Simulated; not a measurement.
# Ge3Zn3Li3, a composed functional: a self-consistent calculation at fixed positions

Program: an electronic-structure code (development build), plane waves with its own PAW datasets. The cell is a crystal's, with a point defect. It was generated, and needn't be a real material.

## Input

Lengths are in Å, energies in eV and positions fractional. Keys for the starting density, mixing and convergence are left out.

```yaml
crystal:
  lattice:
    - [2.100183, 3.75843, -0.000452]
    - [-2.016859, 3.710323, -0.044379]
    - [0.096176, -0.056669, 9.427155]
  atoms:
    - { symbol: Ge, position: [0.966077, 0.980597, 0.010874] }
    - { symbol: Ge, position: [0.062023, 0.91776, 0.292899] }
    - { symbol: Zn, position: [0.897412, 0.022979, 0.6662] }
    - { symbol: Li, position: [0.300631, 0.407623, 0.525122] }
    - { symbol: Zn, position: [0.655679, 0.671122, 0.999352] }
    - { symbol: Li, position: [0.392011, 0.299735, 0.154712] }
    - { symbol: Li, position: [0.333798, 0.304215, 0.82113] }
    - { symbol: Ge, position: [0.656291, 0.637561, 0.362779] }
    - { symbol: Zn, position: [0.615357, 0.668909, 0.616057] }
kpoints:
  mp_grid: { grid: [5, 5, 2], shift: [0.5, 0.5, 0.0] }
magnetization:
  spin_polarized: false
scf:
  occupations: { method: fermi_dirac }
  lower_state_search: "off"
hamiltonian:
  pseudopotentials: { kind: paw }
  xc: { exchange: r2scan, correlation: pbe }
basis:
  ecutwfc: 500
```

## Result

- Free energy: -23497.6770 eV per cell, -2610.8530 eV per atom (its zero depends on the PAW datasets)
- Energy extrapolated to zero smearing: -23497.6381 eV per cell
- Valence electrons: 87
- k-points at the start of the run: 26
- Spin: not polarised

Electrons near each atom are the smooth valence density's integral over a sphere (radii in Å: Ge 1.40, Zn 1.40, Li 1.40). The spheres may overlap, only waves up to 11 Å⁻¹ are summed, and the values aren't ionic charges.

| Atom | Electrons |
|---|---|
| Ge 1 | 13.15 |
| Ge 2 | 13.09 |
| Zn 3 | 11.34 |
| Li 4 | 2.93 |
| Zn 5 | 11.41 |
| Li 6 | 2.86 |
| Li 7 | 2.64 |
| Ge 8 | 13.18 |
| Zn 9 | 11.53 |

Long-wave Fourier components of the smooth valence density, as the integral over the cell of the density times exp(-iG·r), in electrons:

| h k l | d, Å | Re | Im |
|---|---|---|---|
| 0 0 1 | 9.425 | -1.75 | -5.61 |
| 0 0 2 | 4.713 | 6.05 | -4.02 |
| 1 1 0 | 3.733 | 17.3 | -12.9 |
| 1 0 0 | 3.640 | 6.40 | 21.6 |
| 0 1 0 | 3.570 | 10.1 | 24.5 |
| 1 1 -1 | 3.486 | 5.88 | 9.50 |
| 1 1 1 | 3.456 | -2.33 | 2.24 |
| 1 0 1 | 3.410 | 2.14 | -5.27 |
| 1 0 -1 | 3.381 | 12.0 | 1.94 |
| 0 1 -1 | 3.365 | 0.70 | -3.43 |
| 0 1 1 | 3.312 | 14.8 | -3.20 |
| 0 0 3 | 3.142 | 42.5 | 6.85 |
| 1 1 -2 | 2.944 | -11.4 | -2.90 |
| 1 1 2 | 2.909 | -0.42 | -10.3 |

This state isn't known to be the ground state.
